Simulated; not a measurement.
# Rh3Mn3DyAg, r2SCAN: a self-consistent calculation at fixed positions

Program: an electronic-structure code (development build), plane waves with its own PAW datasets. The cell is a stack of two films. It was generated, and needn't be a real material.

## Input

Lengths are in Å, energies in eV and positions fractional. Keys for the starting density, mixing and convergence are left out.

```yaml
crystal:
  lattice:
    - [3.348615, 0.039262, 0.034305]
    - [-0.046705, -3.992522, 0.052655]
    - [0.114887, -0.148237, 11.472515]
  atoms:
    - { symbol: Rh, position: [0.05619, 0.035076, 0.097466], spin: 1.0 }
    - { symbol: Rh, position: [0.054571, 0.517132, 0.28365], spin: -1.0 }
    - { symbol: Rh, position: [0.063449, 0.99498, 0.479418], spin: 1.0 }
    - { symbol: Mn, position: [0.588979, 0.499751, 0.099258], spin: -4.5 }
    - { symbol: Mn, position: [0.451069, 0.014226, 0.310983], spin: 4.5 }
    - { symbol: Mn, position: [0.537533, 0.49776, 0.505156], spin: -4.5 }
    - { symbol: Dy, position: [0.786257, 0.784153, 0.84629], spin: 5.0 }
    - { symbol: Ag, position: [0.369094, 0.213053, 0.724452], spin: 0.0 }
kpoints:
  mp_grid: { grid: [5, 5, 2], shift: [0.5, 0.0, 0.5] }
magnetization:
  spin_polarized: true
scf:
  occupations: { method: fermi_dirac }
hamiltonian:
  pseudopotentials: { kind: paw }
  xc: r2scan
basis:
  ecutwfc: 500
```

## Result

- Free energy: -49179.4580 eV per cell, -6147.4323 eV per atom (its zero depends on the PAW datasets)
- Energy extrapolated to zero smearing: -49179.3318 eV per cell
- Valence electrons: 135
- k-points at the start of the run: 25
- Spin: collinear
- Total spin moment of the cell: about 0.4 μB

Electrons near each atom are the smooth valence density's integral over a sphere (radii in Å: Rh 1.40, Mn 1.40, Dy 1.40, Ag 1.40). The spheres may overlap, only waves up to 11 Å⁻¹ are summed, and the values aren't ionic charges. The spin moments are the program's own, from other spheres that don't overlap.

| Atom | Electrons | Spin moment, μB |
|---|---|---|
| Rh 1 | 16.22 | -0.22 |
| Rh 2 | 16.32 | 0.18 |
| Rh 3 | 16.34 | -0.01 |
| Mn 4 | 14.25 | -3.89 |
| Mn 5 | 14.53 | 3.62 |
| Mn 6 | 14.09 | -4.11 |
| Dy 7 | 17.80 | 4.69 |
| Ag 8 | 18.17 | -0.01 |

Long-wave Fourier components of the smooth valence density, as its integral over the cell times exp(-iG·r), in electrons:

| h k l | d, Å | Re | Im |
|---|---|---|---|
| 0 0 1 | 11.468 | -6.50 | -15.2 |
| 0 0 2 | 5.734 | -8.17 | 2.34 |
| 0 1 0 | 3.991 | 7.48 | -2.34 |
| 0 0 3 | 3.823 | -19.3 | -21.6 |
| 0 1 1 | 3.800 | 0.45 | 13.0 |
| 0 1 -1 | 3.738 | -1.95 | 2.74 |
| 1 0 0 | 3.347 | -3.91 | -4.39 |
| 0 1 2 | 3.317 | -19.3 | 14.7 |
| 0 1 -2 | 3.236 | 17.7 | -1.22 |
| 1 0 1 | 3.231 | -1.18 | 4.26 |
| 1 0 -1 | 3.196 | 13.4 | 23.9 |
| 1 0 2 | 2.917 | -2.38 | 13.3 |
| 0 0 4 | 2.867 | 10.9 | -27.4 |
| 1 0 -2 | 2.865 | 12.4 | 4.09 |

This state isn't known to be the ground state. An open f shell has many self-consistent states, and a run often ends in a higher one.
